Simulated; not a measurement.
# NCs, r2SCAN: a self-consistent calculation at fixed positions

Program: an electronic-structure code (development build), plane waves with its own PAW datasets. The cell is strained, with displaced atoms. It was generated, and needn't be a real material.

## Input

Lengths are in Å, energies in eV and positions fractional. Keys for the starting density, mixing and convergence are left out.

```yaml
crystal:
  lattice:
    - [4.399773, -0.001864, -0.000816]
    - [-0.001864, 4.403147, -0.005401]
    - [-0.000816, -0.005401, 4.400149]
  atoms:
    - { symbol: "N", position: [0.430897, 0.491909, 0.485992] }
    - { symbol: Cs, position: [0.012629, 0.925258, 0.060829] }
kpoints:
  mp_grid: { grid: [4, 4, 4], shift: [0.5, 0.0, 0.5] }
magnetization:
  spin_polarized: false
scf:
  occupations: { method: fermi_dirac }
  lower_state_search: "off"
hamiltonian:
  pseudopotentials: { kind: paw }
  xc: r2scan
basis:
  ecutwfc: 500
```

## Result

- Free energy: -6066.4603 eV per cell, -3033.2302 eV per atom (its zero depends on the PAW datasets)
- Energy extrapolated to zero smearing: -6066.3309 eV per cell
- Valence electrons: 14
- k-points at the start of the run: 32
- Spin: not polarised

Electrons near each atom are the smooth valence density's integral over a sphere (radii in Å: N 1.02, Cs 1.40). The spheres may overlap, only waves up to 11 Å⁻¹ are summed, and the values aren't ionic charges.

| Atom | Electrons |
|---|---|
| N 1 | 4.22 |
| Cs 2 | 6.66 |

Long-wave Fourier components of the smooth valence density, as its integral over the cell times exp(-iG·r), in electrons:

| h k l | d, Å | Re | Im |
|---|---|---|---|
| 0 1 0 | 4.403 | 0.29 | 2.10 |
| 0 0 1 | 4.400 | 0.48 | -2.29 |
| 1 0 0 | 4.400 | 1.21 | -2.21 |
| 0 1 -1 | 3.116 | 5.54 | 2.29 |
| 1 -1 0 | 3.114 | 5.91 | -0.39 |
| 1 0 -1 | 3.112 | 6.27 | 2.11 |
| 1 1 0 | 3.111 | 5.98 | 2.81 |
| 1 0 1 | 3.111 | 5.84 | 0.28 |
| 0 1 1 | 3.109 | 6.56 | 0.75 |
| 1 -1 1 | 2.543 | -1.20 | -2.84 |
| 1 1 -1 | 2.543 | -1.06 | 0.34 |
| 1 -1 -1 | 2.540 | -0.62 | -1.11 |
| 1 1 1 | 2.538 | -0.28 | -1.44 |
| 0 2 0 | 2.202 | 2.86 | 1.11 |

This state isn't known to be the ground state.
